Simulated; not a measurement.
# AgO2Ca2Cl2, HSE06: a self-consistent calculation at fixed positions

Program: an electronic-structure code (development build), plane waves with its own PAW datasets. The cell is a known structure type with other elements put in, at an estimated volume. It was generated, and needn't be a real material.

## Input

Lengths are in Å, energies in eV and positions fractional. Keys for the starting density, mixing and convergence are left out.

```yaml
crystal:
  lattice:
    - [0.0, 3.817719, 0.0]
    - [3.817719, 0.0, 0.0]
    - [1.90886, 1.90886, -8.5044]
  atoms:
    - { symbol: Ag, position: [0.0, 0.0, 0.0] }
    - { symbol: O, position: [0.5, 0.0, 0.0] }
    - { symbol: O, position: [0.0, 0.5, 0.0] }
    - { symbol: Ca, position: [0.4097, 0.4097, 0.1806] }
    - { symbol: Ca, position: [0.5903, 0.5903, 0.8194] }
    - { symbol: Cl, position: [0.1707, 0.1707, 0.6586] }
    - { symbol: Cl, position: [0.8293, 0.8293, 0.3414] }
kpoints:
  mp_grid: { grid: [3, 3, 1], shift: [0, 0, 0] }
magnetization:
  spin_polarized: false
scf:
  occupations: { method: fermi_dirac }
hamiltonian:
  pseudopotentials: { kind: paw }
  xc: hse06
basis:
  ecutwfc: 420
```

## Result

The hybrid ran on the mesh above. Its free energy and density were then corrected to a 5×5×2 mesh, by adding the change that a PBE run showed between the two meshes.

- Free energy: -14530.2305 eV per cell, -2075.7472 eV per atom (its zero depends on the PAW datasets)
- Valence electrons: 65
- k-points at the start of the run: 4
- Spin: not polarised

Electrons near each atom are the smooth valence density's integral over a sphere (radii in Å: Ag 1.40, O 0.95, Ca 1.40, Cl 1.28). The spheres may overlap, only waves up to 11 Å⁻¹ are summed, and the values aren't ionic charges.

| Atom | Electrons |
|---|---|
| Ag 1 | 19.28 |
| O 2 | 5.87 |
| O 3 | 5.87 |
| Ca 4 | 8.44 |
| Ca 5 | 8.44 |
| Cl 6 | 6.25 |
| Cl 7 | 6.25 |

Long-wave Fourier components of the smooth valence density, as its integral over the cell times exp(-iG·r), in electrons:

| h k l | d, Å | Re | Im |
|---|---|---|---|
| 0 0 1 | 8.504 | 30.1 | 0.00 |
| 0 0 2 | 4.252 | 12.7 | 0.00 |
| 0 1 0 | 3.725 | 7.70 | 0.00 |
| 0 1 1 | 3.725 | 7.70 | 0.00 |
| 1 0 0 | 3.725 | 7.70 | 0.00 |
| 1 0 1 | 3.725 | 7.70 | 0.00 |
| 0 1 2 | 3.167 | 6.85 | 0.00 |
| 0 1 -1 | 3.167 | 6.85 | 0.00 |
| 1 0 2 | 3.167 | 6.85 | 0.00 |
| 1 0 -1 | 3.167 | 6.85 | 0.00 |
| 0 0 3 | 2.835 | 16.7 | 0.00 |
| 1 1 1 | 2.700 | 19.3 | 0.00 |
| 1 -1 0 | 2.700 | 19.3 | 0.00 |
| 1 1 0 | 2.573 | 4.28 | 0.00 |

This state isn't known to be the ground state.
